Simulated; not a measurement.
# CeSb2Ca2, a composed functional: a self-consistent calculation at fixed positions

Program: an electronic-structure code (development build), plane waves with its own PAW datasets. The cell is a known structure type with other elements put in, at an estimated volume. It was generated, and needn't be a real material.

## Input

Lengths are in Å, energies in eV and positions fractional. Keys for the starting density, mixing and convergence are left out.

```yaml
crystal:
  lattice:
    - [0.0, 4.82164158, 0.0]
    - [4.82164158, 0.0, 0.0]
    - [2.4108203, 2.4108203, -5.51075811]
  atoms:
    - { symbol: Ce, position: [0.0, 0.0, 0.0], spin: 1.0 }
    - { symbol: Sb, position: [0.371, 0.371, 0.258], spin: 0.0 }
    - { symbol: Sb, position: [0.629, 0.629, 0.742], spin: 0.0 }
    - { symbol: Ca, position: [0.75, 0.25, 0.5], spin: 0.0 }
    - { symbol: Ca, position: [0.25, 0.75, 0.5], spin: 0.0 }
kpoints:
  mp_grid: { grid: [2, 2, 2], shift: [0, 0, 0] }
magnetization:
  spin_polarized: true
scf:
  occupations: { method: fermi_dirac, width: 0.1064 }
hamiltonian:
  pseudopotentials: { kind: paw }
  xc:
    exchange: pbe
    correlation: pbe
    exx: [{ coeff: 0.394, omega: 0.965 }, { coeff: 0.079 }]
basis:
  ecutwfc: 420
```

## Result

The hybrid ran on the mesh above. Its free energy and density were then corrected to a 4×4×3 mesh, by adding the change that a PBE run showed between the two meshes.

- Free energy: -23198.2822 eV per cell, -4639.6564 eV per atom (its zero depends on the PAW datasets)
- Valence electrons: 62
- k-points at the start of the run: 4
- Spin: collinear
- Total spin moment of the cell: about 1.5 μB

Electrons near each atom are the smooth valence density's integral over a sphere (radii in Å: Ce 1.40, Sb 1.40, Ca 1.40). The spheres may overlap, only waves up to 11 Å⁻¹ are summed, and the values aren't ionic charges. The spin moments are the program's own, from other spheres that don't overlap.

| Atom | Electrons | Spin moment, μB |
|---|---|---|
| Ce 1 | 9.23 | 1.07 |
| Sb 2 | 13.44 | -0.01 |
| Sb 3 | 13.44 | -0.01 |
| Ca 4 | 8.85 | 0.01 |
| Ca 5 | 8.85 | 0.01 |

Long-wave Fourier components of the smooth valence density, as its integral over the cell times exp(-iG·r), in electrons:

| h k l | d, Å | Re | Im |
|---|---|---|---|
| 0 0 1 | 5.511 | -8.95 | 0.00 |
| 0 1 0 | 4.417 | -8.53 | 0.00 |
| 0 1 1 | 4.417 | -8.53 | 0.00 |
| 1 0 0 | 4.417 | -8.53 | 0.00 |
| 1 0 1 | 4.417 | -8.53 | 0.00 |
| 1 1 1 | 3.409 | 12.8 | 0.00 |
| 1 -1 0 | 3.409 | 12.8 | 0.00 |
| 0 1 2 | 2.922 | 17.6 | 0.00 |
| 0 1 -1 | 2.922 | 17.6 | 0.00 |
| 1 0 2 | 2.922 | 17.6 | 0.00 |
| 1 0 -1 | 2.922 | 17.6 | 0.00 |
| 1 1 0 | 2.899 | 14.2 | 0.00 |
| 1 1 2 | 2.899 | 14.2 | 0.00 |
| 1 -1 1 | 2.899 | 14.2 | 0.00 |

This state isn't known to be the ground state. An open f shell has many self-consistent states, and a run often ends in a higher one.
